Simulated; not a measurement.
# Os4Zn4As6, PBE: a self-consistent calculation at fixed positions

Program: an electronic-structure code (development build), plane waves with its own PAW datasets. The cell is a known structure type with other elements put in, then strained and with its atoms displaced. It was generated, and needn't be a real material.

## Input

Lengths are in Å, energies in eV and positions fractional. Keys for the starting density, mixing and convergence are left out.

```yaml
crystal:
  lattice:
    - [0.02318, 3.804057, -0.03366]
    - [7.165941, -1.85836, -0.054127]
    - [-0.755225, 1.972313, -8.532415]
  atoms:
    - { symbol: Os, position: [0.271747, 0.864212, 0.33308] }
    - { symbol: Os, position: [0.742634, 0.134122, 0.665955] }
    - { symbol: Os, position: [0.38402, 0.741883, 0.948352] }
    - { symbol: Os, position: [0.613649, 0.263201, 0.050123] }
    - { symbol: Zn, position: [0.042288, 0.769594, 0.687992] }
    - { symbol: Zn, position: [0.962535, 0.239738, 0.311086] }
    - { symbol: Zn, position: [0.400545, 0.468986, 0.649] }
    - { symbol: Zn, position: [0.591178, 0.52235, 0.347317] }
    - { symbol: As, position: [0.080258, 0.023075, 0.878592] }
    - { symbol: As, position: [0.921997, 0.97281, 0.129414] }
    - { symbol: As, position: [0.138359, 0.499945, 0.202803] }
    - { symbol: As, position: [0.853419, 0.493948, 0.802582] }
    - { symbol: As, position: [0.386852, 0.233818, 0.455048] }
    - { symbol: As, position: [0.601611, 0.770102, 0.541423] }
kpoints:
  mp_grid: { grid: [5, 3, 2], shift: [0.0, 0.0, 0.5] }
magnetization:
  spin_polarized: false
scf:
  occupations: { method: fermi_dirac }
  lower_state_search: "off"
hamiltonian:
  pseudopotentials: { kind: paw }
  xc: pbe
basis:
  ecutwfc: 420
```

## Result

- Free energy: -87935.1214 eV per cell, -6281.0801 eV per atom (its zero depends on the PAW datasets)
- Energy extrapolated to zero smearing: -87934.8808 eV per cell
- Valence electrons: 202
- k-points at the start of the run: 15
- Spin: not polarised

Electrons near each atom are the smooth valence density's integral over a sphere (radii in Å: Os 1.40, Zn 1.40, As 1.40). The spheres may overlap, only waves up to 11 Å⁻¹ are summed, and the values aren't ionic charges.

| Atom | Electrons |
|---|---|
| Os 1 | 14.60 |
| Os 2 | 14.57 |
| Os 3 | 14.50 |
| Os 4 | 14.51 |
| Zn 5 | 11.94 |
| Zn 6 | 12.08 |
| Zn 7 | 11.88 |
| Zn 8 | 11.97 |
| As 9 | 14.36 |
| As 10 | 14.35 |
| As 11 | 14.53 |
| As 12 | 14.38 |
| As 13 | 14.58 |
| As 14 | 14.53 |

Long-wave Fourier components of the smooth valence density, as its integral over the cell times exp(-iG·r), in electrons:

| h k l | d, Å | Re | Im |
|---|---|---|---|
| 0 0 1 | 8.522 | -7.10 | -1.04 |
| 0 1 0 | 7.154 | 0.04 | -0.74 |
| 0 1 -1 | 5.709 | 19.3 | -0.49 |
| 0 1 1 | 5.276 | -3.14 | 1.03 |
| 0 0 2 | 4.261 | -12.1 | 1.01 |
| 0 1 -2 | 3.797 | 18.7 | 1.28 |
| 1 -1 1 | 3.609 | -2.59 | -2.27 |
| 1 0 0 | 3.607 | 0.71 | -1.12 |
| 1 0 1 | 3.602 | 8.75 | 1.11 |
| 0 2 0 | 3.577 | -2.89 | 4.61 |
| 1 -1 0 | 3.554 | 2.28 | 0.58 |
| 0 1 2 | 3.538 | 14.9 | -0.54 |
| 0 2 -1 | 3.397 | 7.11 | -0.05 |
| 0 2 1 | 3.208 | 32.4 | -0.54 |

This state isn't known to be the ground state.
